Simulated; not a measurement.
# Sn8H4Ho4, r2SCAN: a self-consistent calculation at fixed positions

Program: an electronic-structure code (development build), plane waves with its own PAW datasets. The cell is a known structure type with other elements put in, at an estimated volume. It was generated, and needn't be a real material.

## Input

Lengths are in Å, energies in eV and positions fractional. Keys for the starting density, mixing and convergence are left out.

```yaml
crystal:
  lattice:
    - [0.0, 8.879924, 0.0]
    - [4.379756, 0.0, 0.0]
    - [2.189878, 4.439962, -8.251329]
  atoms:
    - { symbol: Sn, position: [0.42482, 0.42482, 0.15036] }
    - { symbol: Sn, position: [0.57518, 0.57518, 0.84964] }
    - { symbol: H, position: [0.60165, 0.35253, 0.29494] }
    - { symbol: H, position: [0.10341, 0.35253, 0.29494] }
    - { symbol: H, position: [0.39835, 0.64747, 0.70506] }
    - { symbol: H, position: [0.89659, 0.64747, 0.70506] }
    - { symbol: Ho, position: [0.20244, 0.20244, 0.59512] }
    - { symbol: Ho, position: [0.79756, 0.79756, 0.40488] }
    - { symbol: Sn, position: [0.07463, 0.57463, 0.85074] }
    - { symbol: Sn, position: [0.92537, 0.42537, 0.14926] }
    - { symbol: Ho, position: [0.23683, 0.0, 0.0] }
    - { symbol: Ho, position: [0.76317, 0.0, 0.0] }
    - { symbol: Sn, position: [0.5486, 0.19925, 0.6015] }
    - { symbol: Sn, position: [0.8499, 0.19925, 0.6015] }
    - { symbol: Sn, position: [0.4514, 0.80075, 0.3985] }
    - { symbol: Sn, position: [0.1501, 0.80075, 0.3985] }
kpoints:
  mp_grid: { grid: [3, 4, 2], shift: [0.5, 0.5, 0.5] }
magnetization:
  spin_polarized: false
scf:
  occupations: { method: fermi_dirac }
  lower_state_search: standard
hamiltonian:
  pseudopotentials: { kind: paw }
  xc: r2scan
basis:
  ecutwfc: 500
```

## Result

- Free energy: -93681.2816 eV per cell, -5855.0801 eV per atom (its zero depends on the PAW datasets)
- Energy extrapolated to zero smearing: -93680.4967 eV per cell
- Valence electrons: 200
- k-points at the start of the run: 12
- Spin: not polarised

Electrons near each atom are the smooth valence density's integral over a sphere (radii in Å: Sn 1.40, H 0.66, Ho 1.40). The spheres may overlap, only waves up to 11 Å⁻¹ are summed, and the values aren't ionic charges.

| Atom | Electrons |
|---|---|
| Sn 1 | 12.37 |
| Sn 2 | 12.37 |
| H 3 | 0.50 |
| H 4 | 0.50 |
| H 5 | 0.50 |
| H 6 | 0.50 |
| Ho 7 | 19.06 |
| Ho 8 | 19.06 |
| Sn 9 | 12.53 |
| Sn 10 | 12.53 |
| Ho 11 | 18.85 |
| Ho 12 | 18.85 |
| Sn 13 | 12.39 |
| Sn 14 | 12.39 |
| Sn 15 | 12.39 |
| Sn 16 | 12.39 |

Long-wave Fourier components of the smooth valence density, as its integral over the cell times exp(-iG·r), in electrons:

| h k l | d, Å | Re | Im |
|---|---|---|---|
| 0 0 1 | 8.251 | -5.31 | 0.00 |
| 1 0 0 | 7.820 | 5.38 | 0.00 |
| 1 0 1 | 7.820 | 5.38 | 0.00 |
| 1 0 2 | 4.676 | -2.81 | 0.00 |
| 1 0 -1 | 4.676 | -2.82 | 0.00 |
| 2 0 1 | 4.440 | 26.3 | 0.00 |
| 0 1 0 | 4.233 | 16.3 | 0.00 |
| 0 1 1 | 4.233 | 16.3 | 0.00 |
| 0 0 2 | 4.126 | 40.6 | 0.00 |
| 1 1 1 | 3.928 | 11.0 | 0.00 |
| 1 -1 0 | 3.928 | 11.0 | 0.00 |
| 2 0 0 | 3.910 | -22.7 | 0.00 |
| 2 0 2 | 3.910 | -22.7 | 0.00 |
| 1 1 0 | 3.547 | -4.95 | 0.00 |

This state isn't known to be the ground state.
